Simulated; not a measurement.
# VRh3, a composed functional: a self-consistent calculation at fixed positions

Program: an electronic-structure code (development build), plane waves with its own PAW datasets. The cell is strained, with displaced atoms. It was generated, and needn't be a real material.

## Input

Lengths are in Å, energies in eV and positions fractional. Keys for the starting density, mixing and convergence are left out.

```yaml
crystal:
  lattice:
    - [3.91126, -0.00054, 0.00021]
    - [-0.00054, 3.910255, -0.000252]
    - [0.00021, -0.000252, 3.911718]
  atoms:
    - { symbol: V, position: [0.00184, 0.02814, 0.98847], spin: 2.0 }
    - { symbol: Rh, position: [0.009039, 0.506548, 0.515153], spin: 1.0 }
    - { symbol: Rh, position: [0.497827, 0.997144, 0.499736], spin: 1.0 }
    - { symbol: Rh, position: [0.513078, 0.508343, 0.962006], spin: 1.0 }
kpoints:
  mp_grid: { grid: [5, 5, 5], shift: [0, 0, 0] }
magnetization:
  spin_polarized: true
scf:
  occupations: { method: fermi_dirac }
hamiltonian:
  pseudopotentials: { kind: paw }
  xc:
    exchange: hjs_pbesol
    correlation: pbesol
    exx: { coeff: 0.214, omega: 0.235 }
basis:
  ecutwfc: 420
```

## Result

- Free energy: -21957.6166 eV per cell, -5489.4041 eV per atom (its zero depends on the PAW datasets)
- Energy extrapolated to zero smearing: -21957.5712 eV per cell
- Valence electrons: 64
- k-points at the start of the run: 63
- Spin: collinear
- Total spin moment of the cell: about 0.2 μB

Electrons near each atom are the smooth valence density's integral over a sphere (radii in Å: V 1.40, Rh 1.40). The spheres may overlap, only waves up to 11 Å⁻¹ are summed, and the values aren't ionic charges. The spin moments are the program's own, from other spheres that don't overlap.

| Atom | Electrons | Spin moment, μB |
|---|---|---|
| V 1 | 12.03 | 1.24 |
| Rh 2 | 16.32 | -0.39 |
| Rh 3 | 16.30 | -0.39 |
| Rh 4 | 16.33 | -0.40 |

Long-wave Fourier components of the smooth valence density, as the integral over the cell of the density times exp(-iG·r), in electrons:

| h k l | d, Å | Re | Im |
|---|---|---|---|
| 0 0 1 | 3.912 | -3.44 | 4.95 |
| 1 0 0 | 3.911 | -3.09 | 0.04 |
| 0 1 0 | 3.910 | -3.23 | -0.30 |
| 1 0 1 | 2.766 | -1.98 | 0.60 |
| 1 -1 0 | 2.766 | -2.32 | 1.18 |
| 1 0 -1 | 2.766 | -1.72 | 2.21 |
| 0 1 -1 | 2.766 | -2.05 | 1.30 |
| 0 1 1 | 2.765 | -2.16 | -4.19 |
| 1 1 0 | 2.765 | -2.38 | -2.14 |
| 1 -1 1 | 2.258 | 29.6 | 2.25 |
| 1 -1 -1 | 2.258 | 29.6 | -0.91 |
| 1 1 -1 | 2.258 | 29.2 | -4.30 |
| 1 1 1 | 2.258 | 29.7 | -1.17 |
| 0 0 2 | 1.956 | 23.7 | 2.53 |

This state isn't known to be the ground state.
